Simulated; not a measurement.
# O6Pb2TeMg, a composed functional: a self-consistent calculation at fixed positions

Program: an electronic-structure code (development build), plane waves with its own PAW datasets. The cell matches entry 1008899 of the Crystallography Open Database, at 0.984 times its volume per atom.

## Input

Lengths are in Å, energies in eV and positions fractional. Keys for the starting density, mixing and convergence are left out.

```yaml
crystal:
  lattice:
    - [0.0, 3.970534, 3.970534]
    - [3.970534, 0.0, 3.970534]
    - [3.970534, 3.970534, 0.0]
  atoms:
    - { symbol: O, position: [0.7393, 0.2607, 0.2607] }
    - { symbol: O, position: [0.2607, 0.7393, 0.2607] }
    - { symbol: O, position: [0.2607, 0.7393, 0.7393] }
    - { symbol: O, position: [0.7393, 0.2607, 0.7393] }
    - { symbol: O, position: [0.2607, 0.2607, 0.7393] }
    - { symbol: O, position: [0.7393, 0.7393, 0.2607] }
    - { symbol: Pb, position: [0.25, 0.25, 0.25] }
    - { symbol: Pb, position: [0.75, 0.75, 0.75] }
    - { symbol: Te, position: [0.5, 0.5, 0.5] }
    - { symbol: Mg, position: [0.0, 0.0, 0.0] }
kpoints:
  mp_grid: { grid: [4, 4, 4], shift: [0.0, 0.0, 0.0] }
magnetization:
  spin_polarized: false
scf:
  occupations: { method: fermi_dirac }
  lower_state_search: "off"
hamiltonian:
  pseudopotentials: { kind: paw }
  xc: { exchange: r2scan, correlation: pbesol }
basis:
  ecutwfc: 500
```

## Result

- Free energy: -36224.3135 eV per cell, -3622.4313 eV per atom (its zero depends on the PAW datasets)
- Energy extrapolated to zero smearing: -36224.3135 eV per cell
- Valence electrons: 90
- k-points at the start of the run: 8
- Spin: not polarised

Electrons near each atom are the smooth valence density's integral over a sphere (radii in Å: O 0.95, Pb 1.40, Te 1.40, Mg 1.40). The spheres may overlap, only waves up to 11 Å⁻¹ are summed, and the values aren't ionic charges.

| Atom | Electrons |
|---|---|
| O 1 | 5.82 |
| O 2 | 5.82 |
| O 3 | 5.82 |
| O 4 | 5.82 |
| O 5 | 5.82 |
| O 6 | 5.82 |
| Pb 7 | 11.75 |
| Pb 8 | 11.75 |
| Te 9 | 15.60 |
| Mg 10 | 9.58 |

Long-wave Fourier components of the smooth valence density, as its integral over the cell times exp(-iG·r), in electrons:

| h k l | d, Å | Re | Im |
|---|---|---|---|
| 0 1 0 | 4.585 | -5.89 | 0.00 |
| 1 0 0 | 4.585 | -5.89 | 0.00 |
| 0 0 1 | 4.585 | -5.89 | 0.00 |
| 1 1 1 | 4.585 | -5.89 | 0.00 |
| 1 1 0 | 3.970 | 10.7 | 0.00 |
| 0 1 1 | 3.970 | 10.7 | 0.00 |
| 1 0 1 | 3.970 | 10.7 | 0.00 |
| 1 2 1 | 2.808 | 20.8 | 0.00 |
| 1 -1 0 | 2.808 | 20.8 | 0.00 |
| 2 1 1 | 2.808 | 20.8 | 0.00 |
| 0 1 -1 | 2.808 | 20.8 | 0.00 |
| 1 0 -1 | 2.808 | 20.8 | 0.00 |
| 1 1 2 | 2.808 | 20.8 | 0.00 |
| 1 2 0 | 2.394 | -0.55 | 0.00 |

This state isn't known to be the ground state.
